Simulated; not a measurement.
# Cr6Ga2, PBEsol +U with spin-orbit coupling: a self-consistent calculation at fixed positions

Program: an electronic-structure code (development build), plane waves with its own PAW datasets. The cell is strained, with displaced atoms. It was generated, and needn't be a real material.

## Input

Lengths are in Å, energies in eV and positions fractional. Keys for the starting density, mixing and convergence are left out.

```yaml
crystal:
  lattice:
    - [4.644313, -0.143911, 0.103115]
    - [-0.143911, 4.56698, 0.082131]
    - [0.103115, 0.082131, 4.529178]
  atoms:
    - { symbol: Cr, position: [0.253426, 0.032476, 0.514636], spin: 3, spin_axis: [-0.21999, -0.69724, 0.68225] }
    - { symbol: Cr, position: [0.512678, 0.747001, 0.978772], spin: 3, spin_axis: [-0.21999, -0.69724, 0.68225] }
    - { symbol: Cr, position: [0.750181, 0.975344, 0.482803], spin: 3, spin_axis: [-0.21999, -0.69724, 0.68225] }
    - { symbol: Cr, position: [0.490761, 0.251384, 0.009314], spin: 3, spin_axis: [-0.21999, -0.69724, 0.68225] }
    - { symbol: Cr, position: [0.986161, 0.519873, 0.737443], spin: 3, spin_axis: [-0.21999, -0.69724, 0.68225] }
    - { symbol: Cr, position: [0.999774, 0.493577, 0.231326], spin: 3, spin_axis: [-0.21999, -0.69724, 0.68225] }
    - { symbol: Ga, position: [0.010897, 0.991303, 0.983543] }
    - { symbol: Ga, position: [0.480509, 0.493736, 0.49862] }
kpoints:
  mp_grid: { grid: [4, 4, 4], shift: [0.5, 0.0, 0.0] }
magnetization:
  noncollinear: true
  spin_orbit: true
scf:
  occupations: { method: fermi_dirac }
hamiltonian:
  pseudopotentials: { kind: paw_fr }
  xc: pbesol
  hubbard:
    projectors: all-electron-ortho-atomic
    sites: [{ species: Cr, l: d, u_eff: 2.92 }]
basis:
  ecutwfc: 420
```

## Result

- Free energy: -27566.0840 eV per cell, -3445.7605 eV per atom (its zero depends on the PAW datasets)
- Energy extrapolated to zero smearing: -27566.0316 eV per cell
- Valence electrons: 110
- k-points at the start of the run: 64
- Spin: spinor wavefunctions
- Total spin moment of the cell: about (-0.1, 0.1, 0.0) μB

Electrons near each atom are the smooth valence density's integral over a sphere (radii in Å: Cr 1.40, Ga 1.40). The spheres may overlap, only waves up to 11 Å⁻¹ are summed, and the values aren't ionic charges. The spin moments are the program's own, under a smooth weight round each atom that overlaps its neighbours', so an atom can show some of a neighbour's spin and they needn't add up to the total.

| Atom | Electrons | Spin moment (x, y, z), μB |
|---|---|---|
| Cr 1 | 13.95 | 1.40, -2.15, 1.31 |
| Cr 2 | 13.93 | 1.29, -2.21, 1.31 |
| Cr 3 | 13.84 | -1.44, 2.21, -1.34 |
| Cr 4 | 13.92 | -1.30, 2.22, -1.30 |
| Cr 5 | 13.95 | -1.20, 2.11, -1.58 |
| Cr 6 | 13.90 | 1.22, -2.12, 1.57 |
| Ga 7 | 12.88 | 0.01, -0.01, 0.01 |
| Ga 8 | 12.90 | 0.01, -0.01, 0.01 |

Eigenvalues of the Hubbard occupation matrices (spin and orbital together):

- Cr 1 3d: 0.09 0.15 0.15 0.19 0.22 0.81 0.85 0.88 0.90 0.91
- Cr 2 3d: 0.09 0.15 0.15 0.19 0.20 0.81 0.85 0.87 0.90 0.91
- Cr 3 3d: 0.09 0.14 0.14 0.15 0.21 0.81 0.85 0.88 0.90 0.92
- Cr 4 3d: 0.09 0.14 0.15 0.18 0.20 0.81 0.84 0.88 0.90 0.91
- Cr 5 3d: 0.09 0.15 0.15 0.18 0.20 0.82 0.84 0.88 0.90 0.91
- Cr 6 3d: 0.09 0.14 0.15 0.18 0.19 0.81 0.85 0.88 0.90 0.92

Long-wave Fourier components of the smooth valence density, as its integral over the cell times exp(-iG·r), in electrons:

| h k l | d, Å | Re | Im |
|---|---|---|---|
| 1 0 0 | 4.634 | -0.17 | -0.82 |
| 0 1 0 | 4.558 | -0.60 | 0.58 |
| 0 0 1 | 4.523 | 0.37 | 1.76 |
| 1 -1 0 | 3.358 | 4.40 | -2.12 |
| 1 0 1 | 3.315 | 0.87 | 1.01 |
| 0 1 1 | 3.274 | -4.45 | 2.09 |
| 1 0 -1 | 3.164 | -1.25 | 0.37 |
| 0 1 -1 | 3.151 | 2.17 | 0.24 |
| 1 1 0 | 3.151 | -5.67 | 1.49 |
| 1 -1 1 | 2.704 | 0.42 | -0.65 |
| 1 -1 -1 | 2.689 | -4.26 | -2.74 |
| 1 1 1 | 2.659 | 4.72 | -0.91 |
| 1 1 -1 | 2.518 | -0.63 | -2.21 |
| 2 0 0 | 2.317 | 30.4 | 2.19 |

This state isn't known to be the ground state.
